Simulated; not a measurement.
# Eu8H16, r2SCAN: a self-consistent calculation at fixed positions

Program: an electronic-structure code (development build), plane waves with its own PAW datasets. The cell is strained, with displaced atoms. It was generated, and needn't be a real material.

## Input

Lengths are in Å, energies in eV and positions fractional. Keys for the starting density, mixing and convergence are left out.

```yaml
crystal:
  lattice:
    - [6.267709, 0.065522, -0.015953]
    - [0.079731, 7.861421, -0.034388]
    - [-0.0184, -0.032594, 7.167705]
  atoms:
    - { symbol: Eu, position: [0.250198, 0.130427, 0.385128] }
    - { symbol: Eu, position: [0.258741, 0.613598, 0.393746] }
    - { symbol: Eu, position: [0.250014, 0.391158, 0.898821] }
    - { symbol: Eu, position: [0.240845, 0.878196, 0.887358] }
    - { symbol: Eu, position: [0.759856, 0.11943, 0.105802] }
    - { symbol: Eu, position: [0.743532, 0.625987, 0.097259] }
    - { symbol: Eu, position: [0.73845, 0.393559, 0.630173] }
    - { symbol: Eu, position: [0.733566, 0.883875, 0.616326] }
    - { symbol: H, position: [0.029704, 0.102985, 0.676686] }
    - { symbol: H, position: [0.022537, 0.624141, 0.666776] }
    - { symbol: H, position: [0.49041, 0.368558, 0.175036] }
    - { symbol: H, position: [0.472786, 0.881789, 0.190003] }
    - { symbol: H, position: [0.534198, 0.120219, 0.803394] }
    - { symbol: H, position: [0.514246, 0.637387, 0.824473] }
    - { symbol: H, position: [0.97098, 0.391578, 0.327411] }
    - { symbol: H, position: [0.978312, 0.884035, 0.313178] }
    - { symbol: H, position: [0.13562, 0.132913, 0.065508] }
    - { symbol: H, position: [0.137196, 0.634484, 0.058398] }
    - { symbol: H, position: [0.350949, 0.363373, 0.569024] }
    - { symbol: H, position: [0.36591, 0.882229, 0.573281] }
    - { symbol: H, position: [0.66305, 0.118541, 0.433611] }
    - { symbol: H, position: [0.644936, 0.611522, 0.418116] }
    - { symbol: H, position: [0.862987, 0.378755, 0.932179] }
    - { symbol: H, position: [0.849784, 0.87703, 0.923348] }
kpoints:
  mp_grid: { grid: [3, 3, 3], shift: [0.0, 0.5, 0.0] }
magnetization:
  spin_polarized: false
scf:
  occupations: { method: fermi_dirac, width: 0.0147 }
  lower_state_search: standard
hamiltonian:
  pseudopotentials: { kind: paw }
  xc: r2scan
basis:
  ecutwfc: 500
```

## Result

- Free energy: -70450.5287 eV per cell, -2935.4387 eV per atom (its zero depends on the PAW datasets)
- Energy extrapolated to zero smearing: -70450.5069 eV per cell
- Valence electrons: 152
- k-points at the start of the run: 14
- Spin: not polarised

Electrons near each atom are the smooth valence density's integral over a sphere (radii in Å: Eu 1.40, H 0.66). The spheres may overlap, only waves up to 11 Å⁻¹ are summed, and the values aren't ionic charges.

| Atom | Electrons |
|---|---|
| Eu 1 | 14.68 |
| Eu 2 | 14.68 |
| Eu 3 | 14.70 |
| Eu 4 | 14.69 |
| Eu 5 | 14.69 |
| Eu 6 | 14.70 |
| Eu 7 | 14.70 |
| Eu 8 | 14.70 |
| H 9 | 0.61 |
| H 10 | 0.62 |
| H 11 | 0.62 |
| H 12 | 0.61 |
| H 13 | 0.61 |
| H 14 | 0.62 |
| H 15 | 0.61 |
| H 16 | 0.61 |
| H 17 | 0.67 |
| H 18 | 0.66 |
| H 19 | 0.67 |
| H 20 | 0.67 |
| H 21 | 0.66 |
| H 22 | 0.66 |
| H 23 | 0.67 |
| H 24 | 0.67 |

Long-wave Fourier components of the smooth valence density, as its integral over the cell times exp(-iG·r), in electrons:

| h k l | d, Å | Re | Im |
|---|---|---|---|
| 0 1 0 | 7.860 | -1.91 | 1.00 |
| 0 0 1 | 7.167 | 2.99 | 2.64 |
| 1 0 0 | 6.267 | -2.12 | 0.12 |
| 0 1 -1 | 5.319 | 1.96 | 1.60 |
| 0 1 1 | 5.273 | -2.55 | -0.55 |
| 1 1 0 | 4.950 | 0.56 | 0.33 |
| 1 -1 0 | 4.851 | 2.82 | 2.66 |
| 1 0 -1 | 4.729 | 7.03 | 2.87 |
| 1 0 1 | 4.706 | 1.19 | 1.12 |
| 1 1 -1 | 4.091 | 1.45 | -1.08 |
| 1 1 1 | 4.055 | 2.71 | 0.97 |
| 1 -1 1 | 4.021 | 2.54 | -2.85 |
| 1 -1 -1 | 4.015 | -2.41 | 2.07 |
| 0 2 0 | 3.930 | 9.11 | -0.35 |

This state isn't known to be the ground state.
